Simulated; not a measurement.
# Tl5Br5, PBE: a self-consistent calculation at fixed positions

Program: an electronic-structure code (development build), plane waves with its own PAW datasets. The cell is a slab in vacuum. It was generated, and needn't be a real material.

## Input

Lengths are in Å, energies in eV and positions fractional. Keys for the starting density, mixing and convergence are left out.

```yaml
crystal:
  lattice:
    - [4.067043, 0.0, 0.0]
    - [0.008158, -4.104501, 0.0]
    - [0.0, 0.0, 35.50710797]
  atoms:
    - { symbol: Tl, position: [0.006005, 0.948586, 0.23938869] }
    - { symbol: Tl, position: [0.984104, 0.992565, 0.36691825] }
    - { symbol: Tl, position: [0.923897, 0.06524, 0.46862203] }
    - { symbol: Tl, position: [0.854264, 0.082613, 0.58630849] }
    - { symbol: Tl, position: [0.808428, 0.126597, 0.69908002] }
    - { symbol: Br, position: [0.513857, 0.572696, 0.28998545] }
    - { symbol: Br, position: [0.490644, 0.575456, 0.41372267] }
    - { symbol: Br, position: [0.470985, 0.634523, 0.53108739] }
    - { symbol: Br, position: [0.378495, 0.471675, 0.65913735] }
    - { symbol: Br, position: [0.297596, 0.574067, 0.76061131] }
kpoints:
  mp_grid: { grid: [5, 5, 1], shift: [0.5, 0.0, 0.0] }
magnetization:
  spin_polarized: false
scf:
  occupations: { method: fermi_dirac }
  lower_state_search: "off"
hamiltonian:
  pseudopotentials: { kind: paw }
  xc: pbe
efield:
  axis: 3
  dipole_correction: true
  amplitude: 0.066
basis:
  ecutwfc: 420
```

## Result

- Free energy: -71142.1841 eV per cell, -7114.2184 eV per atom (its zero depends on the PAW datasets)
- Energy extrapolated to zero smearing: -71142.0876 eV per cell
- Valence electrons: 100
- k-points at the start of the run: 13
- Spin: not polarised

Electrons near each atom are the smooth valence density's integral over a sphere (radii in Å: Tl 1.40, Br 1.40). The spheres may overlap, only waves up to 11 Å⁻¹ are summed, and the values aren't ionic charges.

| Atom | Electrons |
|---|---|
| Tl 1 | 11.13 |
| Tl 2 | 11.13 |
| Tl 3 | 11.12 |
| Tl 4 | 11.11 |
| Tl 5 | 11.19 |
| Br 6 | 6.00 |
| Br 7 | 6.04 |
| Br 8 | 6.02 |
| Br 9 | 6.08 |
| Br 10 | 5.85 |

Long-wave Fourier components of the smooth valence density, as its integral over the cell times exp(-iG·r), in electrons:

| h k l | d, Å | Re | Im |
|---|---|---|---|
| 0 0 1 | 35.507 | -53.4 | -2.25 |
| 0 0 2 | 17.754 | -12.6 | -1.49 |
| 0 0 3 | 11.836 | 12.7 | -0.51 |
| 0 0 4 | 8.877 | 11.3 | 9.18 |
| 0 0 5 | 7.101 | -1.29 | -5.51 |
| 0 0 6 | 5.918 | -13.1 | -9.75 |
| 0 0 7 | 5.072 | 2.21 | 9.58 |
| 0 0 8 | 4.438 | 5.07 | 11.2 |
| 0 1 0 | 4.104 | 20.6 | -2.68 |
| 0 1 1 | 4.077 | -1.01 | -4.62 |
| 0 1 -1 | 4.077 | -24.4 | 13.2 |
| 1 0 0 | 4.067 | 16.8 | 12.1 |
| 1 0 1 | 4.041 | -11.3 | -20.3 |
| 1 0 -1 | 4.041 | -4.68 | -1.54 |

This state isn't known to be the ground state.
